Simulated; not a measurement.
# Pd6Yb2Ge2, PBE +U: a self-consistent calculation at fixed positions

Program: an electronic-structure code (development build), plane waves with its own PAW datasets. The cell is a known structure type with other elements put in, at an estimated volume. It was generated, and needn't be a real material.

## Input

Lengths are in Å, energies in eV and positions fractional. Keys for the starting density, mixing and convergence are left out.

```yaml
crystal:
  lattice:
    - [4.30195926, 4.30195926, 0.0]
    - [0.0, 4.30195926, 4.30195926]
    - [4.30195926, 0.0, 4.30195926]
  atoms:
    - { symbol: Pd, position: [0.0, 0.5, 0.0] }
    - { symbol: Pd, position: [0.5, 0.0, 0.5] }
    - { symbol: Pd, position: [0.0, 0.0, 0.5] }
    - { symbol: Pd, position: [0.5, 0.5, 0.0] }
    - { symbol: Pd, position: [0.0, 0.5, 0.5] }
    - { symbol: Pd, position: [0.5, 0.0, 0.0] }
    - { symbol: Yb, position: [0.0, 0.0, 0.0] }
    - { symbol: Yb, position: [0.5, 0.5, 0.5] }
    - { symbol: Ge, position: [0.25, 0.25, 0.25] }
    - { symbol: Ge, position: [0.75, 0.75, 0.75] }
kpoints:
  mp_grid: { grid: [4, 4, 4], shift: [0.0, 0.0, 0.0] }
magnetization:
  spin_polarized: true
scf:
  occupations: { method: gaussian, width: 0.0331 }
hamiltonian:
  pseudopotentials: { kind: paw }
  xc: pbe
  hubbard:
    projectors: all-electron-ortho-atomic
    sites:
      - { species: Pd, l: d, u_eff: 3.43 }
      - { species: Yb, l: f, u_eff: 4.93 }
basis:
  ecutwfc: 420
```

## Result

- Free energy: -78009.2209 eV per cell, -7800.9221 eV per atom (its zero depends on the PAW datasets)
- Energy extrapolated to zero smearing: -78009.2187 eV per cell
- Valence electrons: 184
- k-points at the start of the run: 36 (the crystal's symmetry wasn't imposed)
- Spin: collinear, with every site's spin moment under 0.01 μB

Electrons near each atom are the smooth valence density's integral over a sphere (radii in Å: Pd 1.40, Yb 1.40, Ge 1.40). The spheres may overlap, only waves up to 11 Å⁻¹ are summed, and the values aren't ionic charges.

| Atom | Electrons |
|---|---|
| Pd 1 | 17.91 |
| Pd 2 | 17.91 |
| Pd 3 | 17.91 |
| Pd 4 | 17.91 |
| Pd 5 | 17.91 |
| Pd 6 | 17.91 |
| Yb 7 | 22.24 |
| Yb 8 | 22.24 |
| Ge 9 | 15.16 |
| Ge 10 | 15.16 |

Long-wave Fourier components of the smooth valence density, as its integral over the cell times exp(-iG·r), in electrons:

| h k l | d, Å | Re | Im |
|---|---|---|---|
| 0 1 1 | 4.302 | -12.6 | 0.00 |
| 1 0 1 | 4.302 | -12.6 | 0.00 |
| 1 1 0 | 4.302 | -12.6 | 0.00 |
| 0 1 -1 | 3.042 | 29.1 | 0.00 |
| 1 0 -1 | 3.042 | 29.1 | 0.00 |
| 1 1 2 | 3.042 | 29.1 | 0.00 |
| 1 2 1 | 3.042 | 29.1 | 0.00 |
| 1 -1 0 | 3.042 | 29.1 | 0.00 |
| 2 1 1 | 3.042 | 29.1 | 0.00 |
| 0 0 2 | 2.484 | 70.9 | 0.00 |
| 0 2 0 | 2.484 | 70.9 | 0.00 |
| 2 0 0 | 2.484 | 70.9 | 0.00 |
| 2 2 2 | 2.484 | 70.9 | 0.00 |
| 0 2 2 | 2.151 | 90.7 | 0.00 |

This state isn't known to be the ground state.
